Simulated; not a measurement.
# PdMgGe, PBE: a self-consistent calculation at fixed positions

Program: an electronic-structure code (development build), plane waves with its own PAW datasets. The cell is a known structure type with other elements put in, then strained and with its atoms displaced. It was generated, and needn't be a real material.

## Input

Lengths are in Å, energies in eV and positions fractional. Keys for the starting density, mixing and convergence are left out.

```yaml
crystal:
  lattice:
    - [0.099447, 2.983162, 2.947951]
    - [3.022427, -0.041766, 3.089164]
    - [2.953895, 3.055842, 0.026767]
  atoms:
    - { symbol: Pd, position: [0.20046, 0.200993, 0.33132] }
    - { symbol: Mg, position: [0.94655, 0.042996, 0.990318] }
    - { symbol: Ge, position: [0.536996, 0.520807, 0.488259] }
kpoints:
  mp_grid: { grid: [5, 5, 5], shift: [0.5, 0.5, 0.0] }
magnetization:
  spin_polarized: false
scf:
  occupations: { method: fermi_dirac }
  lower_state_search: "off"
hamiltonian:
  pseudopotentials: { kind: paw }
  xc: pbe
basis:
  ecutwfc: 420
```

## Result

- Free energy: -13191.9417 eV per cell, -4397.3139 eV per atom (its zero depends on the PAW datasets)
- Energy extrapolated to zero smearing: -13191.9205 eV per cell
- Valence electrons: 42
- k-points at the start of the run: 63
- Spin: not polarised

Electrons near each atom are the smooth valence density's integral over a sphere (radii in Å: Pd 1.40, Mg 1.40, Ge 1.40). The spheres may overlap, only waves up to 11 Å⁻¹ are summed, and the values aren't ionic charges.

| Atom | Electrons |
|---|---|
| Pd 1 | 17.68 |
| Mg 2 | 9.34 |
| Ge 3 | 13.18 |

Long-wave Fourier components of the smooth valence density, as its integral over the cell times exp(-iG·r), in electrons:

| h k l | d, Å | Re | Im |
|---|---|---|---|
| 0 1 0 | 3.553 | 0.90 | -13.2 |
| 1 1 1 | 3.490 | -3.93 | 16.8 |
| 0 0 1 | 3.443 | -9.19 | -11.5 |
| 1 0 0 | 3.336 | 0.96 | -7.16 |
| 1 0 1 | 3.039 | 4.60 | 3.58 |
| 1 1 0 | 3.000 | 6.60 | -9.76 |
| 0 1 1 | 2.935 | 5.14 | 0.33 |
| 0 1 -1 | 2.177 | 19.0 | 2.50 |
| 1 2 1 | 2.160 | 20.5 | -0.70 |
| 1 1 2 | 2.124 | 20.7 | -3.67 |
| 1 -1 0 | 2.099 | 20.2 | 2.64 |
| 2 1 1 | 2.095 | 19.0 | 2.09 |
| 1 0 -1 | 2.041 | 17.7 | 4.88 |
| 1 2 0 | 1.854 | -5.89 | 5.98 |

This state isn't known to be the ground state.
